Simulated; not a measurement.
# Pb2Pt4O8, PBE: a self-consistent calculation at fixed positions

Program: an electronic-structure code (development build), plane waves with its own PAW datasets. The cell is strained, with displaced atoms. It was generated, and needn't be a real material.

## Input

Lengths are in Å, energies in eV and positions fractional. Keys for the starting density, mixing and convergence are left out.

```yaml
crystal:
  lattice:
    - [6.151178, -0.116367, -0.038053]
    - [-2.966626, 5.969496, 0.19825]
    - [-1.799652, -1.399152, 5.081162]
  atoms:
    - { symbol: Pb, position: [0.737187, 0.865108, 0.115911] }
    - { symbol: Pb, position: [0.225439, 0.115784, 0.853884] }
    - { symbol: Pt, position: [0.003452, 0.484226, 0.522236] }
    - { symbol: Pt, position: [0.491331, 0.980955, 0.50084] }
    - { symbol: Pt, position: [0.010478, 0.516855, 0.991211] }
    - { symbol: Pt, position: [0.517513, 0.531195, 0.520951] }
    - { symbol: O, position: [0.588655, 0.284211, 0.325122] }
    - { symbol: O, position: [0.375358, 0.713019, 0.689183] }
    - { symbol: O, position: [0.31604, 0.445054, 0.119954] }
    - { symbol: O, position: [0.656318, 0.501268, 0.875366] }
    - { symbol: O, position: [0.185607, 0.862224, 0.192998] }
    - { symbol: O, position: [0.855735, 0.17692, 0.845446] }
    - { symbol: O, position: [0.139821, 0.278615, 0.484984] }
    - { symbol: O, position: [0.865815, 0.701162, 0.532851] }
kpoints:
  mp_grid: { grid: [4, 3, 4], shift: [0.5, 0.0, 0.5] }
magnetization:
  spin_polarized: false
scf:
  occupations: { method: fermi_dirac }
hamiltonian:
  pseudopotentials: { kind: paw }
  xc: pbe
basis:
  ecutwfc: 420
```

## Result

- Free energy: -78431.5065 eV per cell, -5602.2505 eV per atom (its zero depends on the PAW datasets)
- Energy extrapolated to zero smearing: -78431.4221 eV per cell
- Valence electrons: 148
- k-points at the start of the run: 24
- Spin: not polarised

Electrons near each atom are the smooth valence density's integral over a sphere (radii in Å: Pb 1.40, Pt 1.40, O 0.95). The spheres may overlap, only waves up to 11 Å⁻¹ are summed, and the values aren't ionic charges.

| Atom | Electrons |
|---|---|
| Pb 1 | 11.82 |
| Pb 2 | 11.88 |
| Pt 3 | 17.48 |
| Pt 4 | 17.18 |
| Pt 5 | 17.19 |
| Pt 6 | 17.48 |
| O 7 | 5.54 |
| O 8 | 5.71 |
| O 9 | 5.63 |
| O 10 | 5.68 |
| O 11 | 5.68 |
| O 12 | 5.61 |
| O 13 | 5.67 |
| O 14 | 5.73 |

Long-wave Fourier components of the smooth valence density, as the integral over the cell of the density times exp(-iG·r), in electrons:

| h k l | d, Å | Re | Im |
|---|---|---|---|
| 0 1 0 | 5.738 | -24.1 | 3.04 |
| 1 -1 0 | 5.356 | -10.2 | 2.85 |
| 0 0 1 | 5.111 | -17.0 | 6.55 |
| 1 0 0 | 5.016 | -0.11 | -2.66 |
| 1 0 -1 | 4.598 | 18.9 | -3.13 |
| 0 1 -1 | 4.381 | 1.79 | 2.93 |
| 1 -1 -1 | 4.119 | 8.36 | -0.71 |
| 0 1 1 | 3.426 | 10.6 | -5.94 |
| 1 -1 1 | 3.384 | 5.99 | -1.24 |
| 1 -2 0 | 3.320 | 0.97 | 0.81 |
| 1 1 -1 | 3.221 | -14.2 | 5.68 |
| 1 1 0 | 3.080 | -22.2 | -7.10 |
| 1 0 1 | 3.032 | 20.7 | 3.29 |
| 2 -1 -1 | 2.985 | -25.4 | -0.42 |

This state isn't known to be the ground state.
